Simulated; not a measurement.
# Cl12Ir4, PBE: a self-consistent calculation at fixed positions

Program: an electronic-structure code (development build), plane waves with its own PAW datasets. The cell is a slab in vacuum. It was generated, and needn't be a real material.

## Input

Lengths are in Å, energies in eV and positions fractional. Keys for the starting density, mixing and convergence are left out.

```yaml
crystal:
  lattice:
    - [5.80824, 0.0, 0.0]
    - [-1.861781, 10.581401, 0.0]
    - [0.0, 0.0, 13.722317]
  atoms:
    - { symbol: Cl, position: [0.402797, 0.121126, 0.116346] }
    - { symbol: Cl, position: [0.102344, 0.188325, 0.329743] }
    - { symbol: Cl, position: [0.213146, 0.527459, 0.261268] }
    - { symbol: Cl, position: [0.502654, 0.441792, 0.044664] }
    - { symbol: Cl, position: [0.900837, 0.987422, 0.154784] }
    - { symbol: Cl, position: [0.552219, 0.068842, 0.342079] }
    - { symbol: Cl, position: [0.074514, 0.578258, 0.047658] }
    - { symbol: Cl, position: [0.765909, 0.67552, 0.218866] }
    - { symbol: Ir, position: [0.061031, 0.105773, 0.021769] }
    - { symbol: Ir, position: [0.532936, 0.540979, 0.35168] }
    - { symbol: Ir, position: [0.19163, 0.009814, 0.247717] }
    - { symbol: Ir, position: [0.126377, 0.714817, 0.306756] }
    - { symbol: Cl, position: [0.630029, 0.346479, 0.303462] }
    - { symbol: Cl, position: [0.988902, 0.276393, 0.090064] }
    - { symbol: Cl, position: [0.031126, 0.892721, 0.367138] }
    - { symbol: Cl, position: [0.311305, 0.834186, 0.21417] }
kpoints:
  mp_grid: { grid: [3, 2, 1], shift: [0.0, 0.0, 0.0] }
magnetization:
  spin_polarized: false
scf:
  occupations: { method: fermi_dirac }
  lower_state_search: "off"
hamiltonian:
  pseudopotentials: { kind: paw }
  xc: pbe
basis:
  ecutwfc: 420
```

## Result

- Free energy: -60687.3163 eV per cell, -3792.9573 eV per atom (its zero depends on the PAW datasets)
- Energy extrapolated to zero smearing: -60687.0274 eV per cell
- Valence electrons: 152
- k-points at the start of the run: 4
- Spin: not polarised

Electrons near each atom are the smooth valence density's integral over a sphere (radii in Å: Cl 1.28, Ir 1.40). The spheres may overlap, only waves up to 11 Å⁻¹ are summed, and the values aren't ionic charges.

| Atom | Electrons |
|---|---|
| Cl 1 | 6.23 |
| Cl 2 | 6.18 |
| Cl 3 | 6.38 |
| Cl 4 | 5.95 |
| Cl 5 | 6.51 |
| Cl 6 | 6.15 |
| Cl 7 | 5.96 |
| Cl 8 | 6.13 |
| Ir 9 | 15.86 |
| Ir 10 | 15.70 |
| Ir 11 | 16.57 |
| Ir 12 | 16.45 |
| Cl 13 | 6.10 |
| Cl 14 | 6.23 |
| Cl 15 | 6.50 |
| Cl 16 | 6.84 |

Long-wave Fourier components of the smooth valence density, as its integral over the cell times exp(-iG·r), in electrons:

| h k l | d, Å | Re | Im |
|---|---|---|---|
| 0 0 1 | 13.722 | 17.2 | -108 |
| 0 1 0 | 10.581 | 11.4 | 1.46 |
| 0 1 1 | 8.380 | 23.2 | -26.8 |
| 0 1 -1 | 8.380 | -0.75 | -11.3 |
| 0 0 2 | 6.861 | -33.2 | 12.4 |
| 0 1 2 | 5.757 | -17.0 | -38.4 |
| 0 1 -2 | 5.757 | 9.45 | -11.1 |
| 1 0 0 | 5.720 | 19.8 | -31.8 |
| 1 -1 0 | 5.442 | 22.1 | -21.2 |
| 0 2 0 | 5.291 | 22.5 | -30.9 |
| 1 0 1 | 5.280 | -5.28 | -14.0 |
| 1 0 -1 | 5.280 | 42.9 | 2.46 |
| 1 -1 1 | 5.059 | -13.9 | -0.14 |
| 1 -1 -1 | 5.059 | 30.0 | 16.1 |

This state isn't known to be the ground state.
